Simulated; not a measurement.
# C5H8, a composed functional: a self-consistent calculation at fixed positions

Program: an electronic-structure code (development build), plane waves with its own PAW datasets. The system is an isolated atom, molecule or cluster in a periodic box.

## Input

Lengths are in Å, energies in eV and positions fractional. Keys for the starting density, mixing and convergence are left out.

```yaml
crystal:
  lattice:
    - [14.644074, 0.0, 0.0]
    - [0.0, 14.141885, 0.0]
    - [0.0, 0.0, 16.31111]
  atoms:
    - { symbol: C, position: [0.459419455, 0.531434789, 0.483048021] }
    - { symbol: C, position: [0.525297992, 0.533109816, 0.421000635] }
    - { symbol: C, position: [0.555536193, 0.458803148, 0.383517771] }
    - { symbol: C, position: [0.453720098, 0.509609542, 0.551380652] }
    - { symbol: C, position: [0.555102463, 0.49266144, 0.592571432] }
    - { symbol: H, position: [0.379247083, 0.540426133, 0.452458506] }
    - { symbol: H, position: [0.563755777, 0.607285578, 0.402824464] }
    - { symbol: H, position: [0.533433563, 0.392714422, 0.395703529] }
    - { symbol: H, position: [0.620752917, 0.465608124, 0.340487078] }
    - { symbol: H, position: [0.394415492, 0.503757031, 0.589419013] }
    - { symbol: H, position: [0.594912737, 0.540020775, 0.55966533] }
    - { symbol: H, position: [0.573744948, 0.422291691, 0.580532362] }
    - { symbol: H, position: [0.550110015, 0.500958144, 0.659512922] }
kpoints:
  mp_grid: { grid: [1, 1, 1], shift: [0.0, 0.0, 0.0] }
magnetization:
  spin_polarized: false
scf:
  occupations: { method: gaussian, width: 0.1479 }
  lower_state_search: "off"
hamiltonian:
  pseudopotentials: { kind: paw }
  xc: { exchange: r2scan, correlation: pbe }
basis:
  ecutwfc: 500
```

## Result

- Free energy: -1384.1130 eV per cell, -106.4702 eV per atom (its zero depends on the PAW datasets)
- Energy extrapolated to zero smearing: -1384.1130 eV per cell
- Valence electrons: 28
- k-points at the start of the run: 1
- Spin: not polarised

Electrons near each atom are the smooth valence density's integral over a sphere (radii in Å: C 1.06, H 0.66). The spheres may overlap, only waves up to 11 Å⁻¹ are summed, and the values aren't ionic charges.

| Atom | Electrons |
|---|---|
| C 1 | 5.06 |
| C 2 | 4.75 |
| C 3 | 4.67 |
| C 4 | 4.93 |
| C 5 | 4.61 |
| H 6 | 0.70 |
| H 7 | 0.74 |
| H 8 | 0.99 |
| H 9 | 0.77 |
| H 10 | 0.90 |
| H 11 | 0.95 |
| H 12 | 0.94 |
| H 13 | 0.87 |

Long-wave Fourier components of the smooth valence density, as its integral over the cell times exp(-iG·r), in electrons:

| h k l | d, Å | Re | Im |
|---|---|---|---|
| 0 0 1 | 16.311 | -23.5 | -1.62 |
| 1 0 0 | 14.644 | -25.4 | 2.43 |
| 0 1 0 | 14.142 | -26.4 | 0.49 |
| 1 0 1 | 10.897 | 22.4 | 0.15 |
| 1 0 -1 | 10.897 | 20.4 | -2.79 |
| 0 1 1 | 10.685 | 22.0 | 0.47 |
| 0 1 -1 | 10.685 | 22.4 | -2.03 |
| 1 1 0 | 10.173 | 24.8 | -2.65 |
| 1 -1 0 | 10.173 | 23.2 | -1.71 |
| 1 1 1 | 8.632 | -21.6 | 0.53 |
| 1 1 -1 | 8.632 | -20.1 | 3.17 |
| 1 -1 1 | 8.632 | -20.6 | -0.52 |
| 1 -1 -1 | 8.632 | -18.5 | 1.36 |
| 0 0 2 | 8.156 | 12.7 | 1.95 |

This state isn't known to be the ground state.
